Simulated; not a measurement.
# IrZr3N, PBE: a self-consistent calculation at fixed positions

Program: an electronic-structure code (development build), plane waves with its own PAW datasets. The cell is a known structure type with other elements put in, then strained and with its atoms displaced. It was generated, and needn't be a real material.

## Input

Lengths are in Å, energies in eV and positions fractional. Keys for the starting density, mixing and convergence are left out.

```yaml
crystal:
  lattice:
    - [4.142055, -0.005602, 0.033865]
    - [-0.005602, 4.152469, -0.028289]
    - [0.033865, -0.028289, 4.130544]
  atoms:
    - { symbol: Ir, position: [0.991579, 0.994091, 0.996364] }
    - { symbol: Zr, position: [0.004177, 0.497088, 0.502279] }
    - { symbol: Zr, position: [0.506594, 0.995223, 0.508888] }
    - { symbol: Zr, position: [0.497685, 0.500498, 0.009942] }
    - { symbol: "N", position: [0.506619, 0.511244, 0.50191] }
kpoints:
  mp_grid: { grid: [4, 4, 4], shift: [0.0, 0.5, 0.5] }
magnetization:
  spin_polarized: false
scf:
  occupations: { method: fermi_dirac }
  lower_state_search: "off"
hamiltonian:
  pseudopotentials: { kind: paw }
  xc: pbe
basis:
  ecutwfc: 420
```

## Result

- Free energy: -24873.7054 eV per cell, -4974.7411 eV per atom (its zero depends on the PAW datasets)
- Energy extrapolated to zero smearing: -24873.6478 eV per cell
- Valence electrons: 58
- k-points at the start of the run: 32
- Spin: not polarised

Electrons near each atom are the smooth valence density's integral over a sphere (radii in Å: Ir 1.40, Zr 1.40, N 1.02). The spheres may overlap, only waves up to 11 Å⁻¹ are summed, and the values aren't ionic charges.

| Atom | Electrons |
|---|---|
| Ir 1 | 16.15 |
| Zr 2 | 10.70 |
| Zr 3 | 10.72 |
| Zr 4 | 10.72 |
| N 5 | 5.46 |

Long-wave Fourier components of the smooth valence density, as its integral over the cell times exp(-iG·r), in electrons:

| h k l | d, Å | Re | Im |
|---|---|---|---|
| 0 1 0 | 4.152 | 0.57 | 0.89 |
| 1 0 0 | 4.142 | 0.58 | 0.86 |
| 0 0 1 | 4.130 | 0.57 | 0.41 |
| 1 0 1 | 2.949 | 7.33 | 0.52 |
| 0 1 -1 | 2.948 | 7.36 | -0.72 |
| 1 -1 0 | 2.936 | 7.38 | 1.04 |
| 1 1 0 | 2.929 | 7.29 | 0.68 |
| 0 1 1 | 2.908 | 7.26 | 0.85 |
| 1 0 -1 | 2.901 | 7.31 | -0.10 |
| 1 -1 1 | 2.417 | 18.1 | -0.78 |
| 1 1 1 | 2.391 | 17.8 | 0.59 |
| 1 1 -1 | 2.387 | 17.8 | 1.33 |
| 1 -1 -1 | 2.369 | 17.6 | -0.02 |
| 0 2 0 | 2.076 | 18.4 | 0.42 |

This state isn't known to be the ground state.
